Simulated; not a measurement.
# K2Cl, HSE06: a self-consistent calculation at fixed positions

Program: an electronic-structure code (development build), plane waves with its own PAW datasets. The cell is a crystal's, with a point defect. It was generated, and needn't be a real material.

## Input

Lengths are in Å, energies in eV and positions fractional. Keys for the starting density, mixing and convergence are left out.

```yaml
crystal:
  lattice:
    - [-3.149627, 0.020077, 3.136451]
    - [3.169968, 0.004299, 3.156791]
    - [-0.015779, 6.249846, 0.024376]
  atoms:
    - { symbol: K, position: [0.057746, 0.075459, 0.988658] }
    - { symbol: K, position: [0.506261, 0.491281, 0.494735] }
    - { symbol: Cl, position: [0.526831, 0.487291, 0.01603] }
kpoints:
  mp_grid: { grid: [3, 3, 2], shift: [0, 0, 0] }
magnetization:
  spin_polarized: false
scf:
  occupations: { method: gaussian, width: 0.0519 }
hamiltonian:
  pseudopotentials: { kind: paw }
  xc: hse06
basis:
  ecutwfc: 420
```

## Result

The hybrid ran on the mesh above. Its free energy and density were then corrected to a 4×4×3 mesh, by adding the change that a PBE run showed between the two meshes.

- Free energy: -4161.0570 eV per cell, -1387.0190 eV per atom (its zero depends on the PAW datasets)
- Valence electrons: 25
- k-points at the start of the run: 10
- Spin: not polarised

Electrons near each atom are the smooth valence density's integral over a sphere (radii in Å: K 1.40, Cl 1.28). The spheres may overlap, only waves up to 11 Å⁻¹ are summed, and the values aren't ionic charges.

| Atom | Electrons |
|---|---|
| K 1 | 7.85 |
| K 2 | 7.83 |
| Cl 3 | 6.26 |

Long-wave Fourier components of the smooth valence density, as its integral over the cell times exp(-iG·r), in electrons:

| h k l | d, Å | Re | Im |
|---|---|---|---|
| 0 0 1 | 6.250 | 6.01 | -0.33 |
| 0 1 0 | 4.474 | -5.94 | -3.80 |
| 1 0 0 | 4.445 | -5.58 | -1.19 |
| 0 1 1 | 3.641 | 6.66 | -1.70 |
| 1 0 1 | 3.638 | 7.06 | -0.52 |
| 0 1 -1 | 3.634 | 6.37 | -3.75 |
| 1 0 -1 | 3.607 | 6.57 | -2.58 |
| 1 -1 0 | 3.160 | 14.3 | -0.87 |
| 1 1 0 | 3.147 | 12.6 | -4.14 |
| 0 0 2 | 3.125 | 14.2 | 0.32 |
| 1 -1 1 | 2.826 | 2.97 | 0.05 |
| 1 1 1 | 2.819 | 1.85 | -4.11 |
| 1 -1 -1 | 2.814 | 3.21 | 0.31 |
| 1 1 -1 | 2.802 | 1.36 | -3.60 |

This state isn't known to be the ground state.
